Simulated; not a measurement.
# Fe2Ge2Er, PBE +U: a self-consistent calculation at fixed positions

Program: an electronic-structure code (development build), plane waves with its own PAW datasets. The cell is strained, with displaced atoms. It was generated, and needn't be a real material.

## Input

Lengths are in Å, energies in eV and positions fractional. Keys for the starting density, mixing and convergence are left out.

```yaml
crystal:
  lattice:
    - [-0.054653, 3.928654, -0.033801]
    - [3.927224, -0.054653, 0.022913]
    - [1.905934, 1.981775, -5.237195]
  atoms:
    - { symbol: Fe, position: [0.732794, 0.233591, 0.518774], spin: 4.0 }
    - { symbol: Fe, position: [0.264308, 0.761583, 0.502308], spin: -4.0 }
    - { symbol: Ge, position: [0.395222, 0.374516, 0.242535], spin: 0.0 }
    - { symbol: Ge, position: [0.623034, 0.627953, 0.756523], spin: 0.0 }
    - { symbol: Er, position: [0.002595, 0.99142, 0.003643], spin: 3.0 }
kpoints:
  mp_grid: { grid: [5, 5, 4], shift: [0.5, 0.0, 0.5] }
magnetization:
  spin_polarized: true
scf:
  occupations: { method: fermi_dirac }
hamiltonian:
  pseudopotentials: { kind: paw }
  xc: pbe
  hubbard: { projectors: atomic, sites: [{ species: Fe, l: d, u_eff: 3.25 }] }
basis:
  ecutwfc: 420
```

## Result

- Free energy: -29635.7746 eV per cell, -5927.1549 eV per atom (its zero depends on the PAW datasets)
- Energy extrapolated to zero smearing: -29635.6934 eV per cell
- Valence electrons: 82
- k-points at the start of the run: 50
- Spin: collinear
- Total spin moment of the cell: about 2.6 μB

Electrons near each atom are the smooth valence density's integral over a sphere (radii in Å: Fe 1.40, Ge 1.40, Er 1.40). The spheres may overlap, only waves up to 11 Å⁻¹ are summed, and the values aren't ionic charges. The spin moments are the program's own, from other spheres that don't overlap.

| Atom | Electrons | Spin moment, μB |
|---|---|---|
| Fe 1 | 15.88 | 2.31 |
| Fe 2 | 15.85 | -2.36 |
| Ge 3 | 13.41 | 0.01 |
| Ge 4 | 13.51 | -0.02 |
| Er 5 | 19.96 | 2.59 |

Long-wave Fourier components of the smooth valence density, as its integral over the cell times exp(-iG·r), in electrons:

| h k l | d, Å | Re | Im |
|---|---|---|---|
| 0 0 1 | 5.231 | -8.50 | 1.47 |
| 1 0 1 | 3.697 | 2.64 | 0.10 |
| 0 1 0 | 3.689 | 3.46 | 1.02 |
| 0 1 1 | 3.662 | -0.63 | 0.63 |
| 1 0 0 | 3.656 | -2.50 | 0.64 |
| 1 -1 0 | 2.816 | 10.3 | -1.76 |
| 1 1 1 | 2.739 | 10.4 | -0.05 |
| 1 0 2 | 2.630 | 25.7 | -1.46 |
| 0 1 -1 | 2.622 | 22.4 | 0.65 |
| 0 0 2 | 2.615 | 15.9 | -3.48 |
| 0 1 2 | 2.593 | 23.9 | 0.16 |
| 1 0 -1 | 2.586 | 27.1 | -0.34 |
| 1 -1 1 | 2.501 | 32.2 | -2.62 |
| 1 -1 -1 | 2.459 | 34.6 | 0.51 |

This state isn't known to be the ground state. An open f shell has many self-consistent states, and a run often ends in a higher one.
